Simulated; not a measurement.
# F4Se4TiGd4, r2SCAN: a self-consistent calculation at fixed positions

Program: an electronic-structure code (development build), plane waves with its own PAW datasets. The cell is a known structure type with other elements put in, at an estimated volume. It was generated, and needn't be a real material.

## Input

Lengths are in Å, energies in eV and positions fractional. Keys for the starting density, mixing and convergence are left out.

```yaml
crystal:
  lattice:
    - [0.0, 3.783849, 0.0]
    - [7.941857, -1.891924, 0.0]
    - [-3.442075, 1.891924, -8.618644]
  atoms:
    - { symbol: F, position: [0.3163, 0.0413, 0.4087] }
    - { symbol: F, position: [0.6837, 0.9587, 0.5913] }
    - { symbol: Se, position: [0.62365, 0.2313, 0.984] }
    - { symbol: Se, position: [0.37635, 0.7687, 0.016] }
    - { symbol: Se, position: [0.11553, 0.59926, 0.3682] }
    - { symbol: Se, position: [0.88447, 0.40074, 0.6318] }
    - { symbol: Ti, position: [0.0, 0.0, 0.0] }
    - { symbol: Gd, position: [0.47535, 0.28148, 0.33078] }
    - { symbol: Gd, position: [0.52465, 0.71852, 0.66922] }
    - { symbol: F, position: [0.949, 0.1179, 0.2199] }
    - { symbol: F, position: [0.051, 0.8821, 0.7801] }
    - { symbol: Gd, position: [0.77623, 0.87726, 0.3248] }
    - { symbol: Gd, position: [0.22377, 0.12274, 0.6752] }
kpoints:
  mp_grid: { grid: [5, 3, 2], shift: [0.5, 0.5, 0.0] }
magnetization:
  spin_polarized: false
scf:
  occupations: { method: fermi_dirac }
  lower_state_search: standard
hamiltonian:
  pseudopotentials: { kind: paw }
  xc: r2scan
basis:
  ecutwfc: 500
```

## Result

- Free energy: -65033.6818 eV per cell, -5002.5909 eV per atom (its zero depends on the PAW datasets)
- Energy extrapolated to zero smearing: -65033.4347 eV per cell
- Valence electrons: 176
- k-points at the start of the run: 16
- Spin: not polarised

Electrons near each atom are the smooth valence density's integral over a sphere (radii in Å: F 0.96, Se 1.40, Ti 1.40, Gd 1.40). The spheres may overlap, only waves up to 11 Å⁻¹ are summed, and the values aren't ionic charges.

| Atom | Electrons |
|---|---|
| F 1 | 6.84 |
| F 2 | 6.84 |
| Se 3 | 15.09 |
| Se 4 | 15.09 |
| Se 5 | 15.14 |
| Se 6 | 15.14 |
| Ti 7 | 11.26 |
| Gd 8 | 15.92 |
| Gd 9 | 15.92 |
| F 10 | 6.84 |
| F 11 | 6.84 |
| Gd 12 | 15.94 |
| Gd 13 | 15.94 |

Long-wave Fourier components of the smooth valence density, as its integral over the cell times exp(-iG·r), in electrons:

| h k l | d, Å | Re | Im |
|---|---|---|---|
| 0 0 1 | 8.619 | -19.0 | 0.00 |
| 0 1 0 | 7.375 | 29.4 | 0.00 |
| 0 1 -1 | 7.040 | 16.6 | 0.00 |
| 0 1 1 | 4.794 | 10.5 | 0.00 |
| 0 1 -2 | 4.522 | 4.93 | 0.00 |
| 0 0 2 | 4.309 | -3.53 | 0.00 |
| 0 2 -1 | 3.963 | -18.0 | 0.00 |
| 0 2 0 | 3.688 | -18.3 | 0.00 |
| 1 0 0 | 3.654 | -4.57 | 0.00 |
| 1 -1 1 | 3.654 | -4.56 | 0.00 |
| 0 2 -2 | 3.520 | 0.94 | 0.00 |
| 1 0 1 | 3.520 | -3.47 | 0.00 |
| 1 -1 0 | 3.520 | -3.52 | 0.00 |
| 0 1 2 | 3.235 | -1.54 | 0.00 |

This state isn't known to be the ground state.
